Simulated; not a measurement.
# Pt3Tb, r2SCAN: a self-consistent calculation at fixed positions

Program: an electronic-structure code (development build), plane waves with its own PAW datasets. The cell is a known structure type with other elements put in, then strained and with its atoms displaced. It was generated, and needn't be a real material.

## Input

Lengths are in Å, energies in eV and positions fractional. Keys for the starting density, mixing and convergence are left out.

```yaml
crystal:
  lattice:
    - [4.308662, 0.077577, 0.026625]
    - [0.077577, 4.193458, 0.051204]
    - [0.026625, 0.051204, 4.332758]
  atoms:
    - { symbol: Pt, position: [0.040501, 0.458407, 0.526083] }
    - { symbol: Pt, position: [0.520109, 0.025054, 0.484843] }
    - { symbol: Pt, position: [0.498433, 0.50755, 0.000227] }
    - { symbol: Tb, position: [0.989528, 0.971728, 0.04126] }
kpoints:
  mp_grid: { grid: [4, 4, 4], shift: [0.5, 0.5, 0.0] }
magnetization:
  spin_polarized: false
scf:
  occupations: { method: fermi_dirac, width: 0.0151 }
  lower_state_search: standard
hamiltonian:
  pseudopotentials: { kind: paw }
  xc: r2scan
basis:
  ecutwfc: 500
```

## Result

- Free energy: -47564.7236 eV per cell, -11891.1809 eV per atom (its zero depends on the PAW datasets)
- Energy extrapolated to zero smearing: -47564.7218 eV per cell
- Valence electrons: 73
- k-points at the start of the run: 32
- Spin: not polarised

Electrons near each atom are the smooth valence density's integral over a sphere (radii in Å: Pt 1.40, Tb 1.40). The spheres may overlap, only waves up to 11 Å⁻¹ are summed, and the values aren't ionic charges.

| Atom | Electrons |
|---|---|
| Pt 1 | 16.90 |
| Pt 2 | 16.90 |
| Pt 3 | 16.88 |
| Tb 4 | 16.84 |

Long-wave Fourier components of the smooth valence density, as the integral over the cell of the density times exp(-iG·r), in electrons:

| h k l | d, Å | Re | Im |
|---|---|---|---|
| 0 0 1 | 4.332 | 0.21 | -2.81 |
| 1 0 0 | 4.306 | 0.08 | -0.92 |
| 0 1 0 | 4.191 | 0.53 | -2.53 |
| 1 0 1 | 3.072 | 1.35 | 1.82 |
| 1 1 0 | 3.059 | 0.72 | 5.43 |
| 0 1 1 | 3.048 | 0.58 | 1.34 |
| 1 0 -1 | 3.036 | -0.22 | 2.15 |
| 0 1 -1 | 2.977 | -1.03 | 12.6 |
| 1 -1 0 | 2.950 | 1.96 | 4.34 |
| 1 1 1 | 2.530 | 36.8 | -3.60 |
| 1 1 -1 | 2.469 | 34.1 | 2.60 |
| 1 -1 -1 | 2.448 | 35.0 | -1.64 |
| 1 -1 1 | 2.429 | 32.7 | -7.29 |
| 0 0 2 | 2.166 | 28.7 | -5.15 |

This state isn't known to be the ground state. Spin polarisation was switched off, and a magnetic state may lie much lower.
